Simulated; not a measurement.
# TiInAu2, PBE: a self-consistent calculation at fixed positions

Program: an electronic-structure code (development build), plane waves with its own PAW datasets. The cell is disordered. It was generated, and needn't be a real material.

## Input

Lengths are in Å, energies in eV and positions fractional. Keys for the starting density, mixing and convergence are left out.

```yaml
crystal:
  lattice:
    - [3.240713, -1.547604, -1.481412]
    - [-0.067802, 4.75227, -1.094411]
    - [2.681485, -1.340305, 3.851142]
  atoms:
    - { symbol: Ti, position: [0.195629, 0.756454, 0.106449] }
    - { symbol: In, position: [0.880197, 0.143597, 0.036663] }
    - { symbol: Au, position: [0.503342, 0.115887, 0.645384] }
    - { symbol: Au, position: [0.415852, 0.499459, 0.410516] }
kpoints:
  mp_grid: { grid: [5, 4, 4], shift: [0.5, 0.0, 0.5] }
magnetization:
  spin_polarized: false
scf:
  occupations: { method: fermi_dirac }
  lower_state_search: "off"
hamiltonian:
  pseudopotentials: { kind: paw }
  xc: pbe
basis:
  ecutwfc: 420
```

## Result

- Free energy: -34395.6418 eV per cell, -8598.9105 eV per atom (its zero depends on the PAW datasets)
- Energy extrapolated to zero smearing: -34395.5856 eV per cell
- Valence electrons: 63
- k-points at the start of the run: 40
- Spin: not polarised

Electrons near each atom are the smooth valence density's integral over a sphere (radii in Å: Ti 1.40, In 1.40, Au 1.40). The spheres may overlap, only waves up to 11 Å⁻¹ are summed, and the values aren't ionic charges.

| Atom | Electrons |
|---|---|
| Ti 1 | 10.74 |
| In 2 | 11.85 |
| Au 3 | 17.99 |
| Au 4 | 17.98 |

Long-wave Fourier components of the smooth valence density, as its integral over the cell times exp(-iG·r), in electrons:

| h k l | d, Å | Re | Im |
|---|---|---|---|
| 0 0 1 | 4.305 | -5.02 | -4.02 |
| 0 1 0 | 4.238 | 2.59 | -8.34 |
| 0 1 -1 | 3.908 | 0.20 | -8.79 |
| 1 0 0 | 3.648 | -16.1 | -8.37 |
| 1 -1 1 | 3.284 | 0.31 | -3.45 |
| 1 -1 0 | 3.136 | -6.32 | 3.25 |
| 1 0 1 | 3.010 | 16.6 | -2.04 |
| 1 0 -1 | 2.601 | 25.6 | 9.57 |
| 0 1 1 | 2.550 | 15.9 | 14.2 |
| 1 1 0 | 2.500 | 13.2 | 12.3 |
| 0 1 -2 | 2.336 | -0.15 | 15.0 |
| 1 -2 1 | 2.316 | 9.20 | 21.7 |
| 0 2 -1 | 2.304 | -19.6 | 0.32 |
| 1 1 -1 | 2.303 | 8.78 | 6.90 |

This state isn't known to be the ground state.
